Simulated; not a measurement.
# In2Na2, r2SCAN: a self-consistent calculation at fixed positions

Program: an electronic-structure code (development build), plane waves with its own PAW datasets. The cell is a known structure type with other elements put in, at an estimated volume. It was generated, and needn't be a real material.

## Input

Lengths are in Å, energies in eV and positions fractional. Keys for the starting density, mixing and convergence are left out.

```yaml
crystal:
  lattice:
    - [0.0, 3.670824, 3.670824]
    - [3.670824, 0.0, 3.670824]
    - [3.670824, 3.670824, 0.0]
  atoms:
    - { symbol: In, position: [0.5, 0.5, 0.5] }
    - { symbol: In, position: [0.75, 0.75, 0.75] }
    - { symbol: Na, position: [0.0, 0.0, 0.0] }
    - { symbol: Na, position: [0.25, 0.25, 0.25] }
kpoints:
  mp_grid: { grid: [4, 4, 4], shift: [0.0, 0.0, 0.0] }
magnetization:
  spin_polarized: false
scf:
  occupations: { method: fermi_dirac }
  lower_state_search: "off"
hamiltonian:
  pseudopotentials: { kind: paw }
  xc: r2scan
basis:
  ecutwfc: 500
```

## Result

- Free energy: -14201.6576 eV per cell, -3550.4144 eV per atom (its zero depends on the PAW datasets)
- Energy extrapolated to zero smearing: -14201.6317 eV per cell
- Valence electrons: 44
- k-points at the start of the run: 8
- Spin: not polarised

Electrons near each atom are the smooth valence density's integral over a sphere (radii in Å: In 1.40, Na 1.40). The spheres may overlap, only waves up to 11 Å⁻¹ are summed, and the values aren't ionic charges.

| Atom | Electrons |
|---|---|
| In 1 | 11.43 |
| In 2 | 11.43 |
| Na 3 | 8.27 |
| Na 4 | 8.27 |

Long-wave Fourier components of the smooth valence density, as its integral over the cell times exp(-iG·r), in electrons:

| h k l | d, Å | Re | Im |
|---|---|---|---|
| 0 0 1 | 4.239 | -2.26 | 2.26 |
| 0 1 0 | 4.239 | -2.26 | 2.26 |
| 1 0 0 | 4.239 | -2.26 | 2.26 |
| 1 1 1 | 4.239 | -2.26 | -2.26 |
| 0 1 -1 | 2.596 | 25.5 | 0.00 |
| 1 0 -1 | 2.596 | 25.5 | 0.00 |
| 1 1 2 | 2.596 | 25.5 | 0.00 |
| 1 2 1 | 2.596 | 25.5 | 0.00 |
| 1 -1 0 | 2.596 | 25.5 | 0.00 |
| 2 1 1 | 2.596 | 25.5 | 0.00 |
| 0 1 2 | 2.214 | 0.35 | 0.35 |
| 0 2 1 | 2.214 | 0.35 | 0.35 |
| 1 0 2 | 2.214 | 0.35 | 0.35 |
| 1 1 -1 | 2.214 | 0.35 | -0.35 |

This state isn't known to be the ground state.
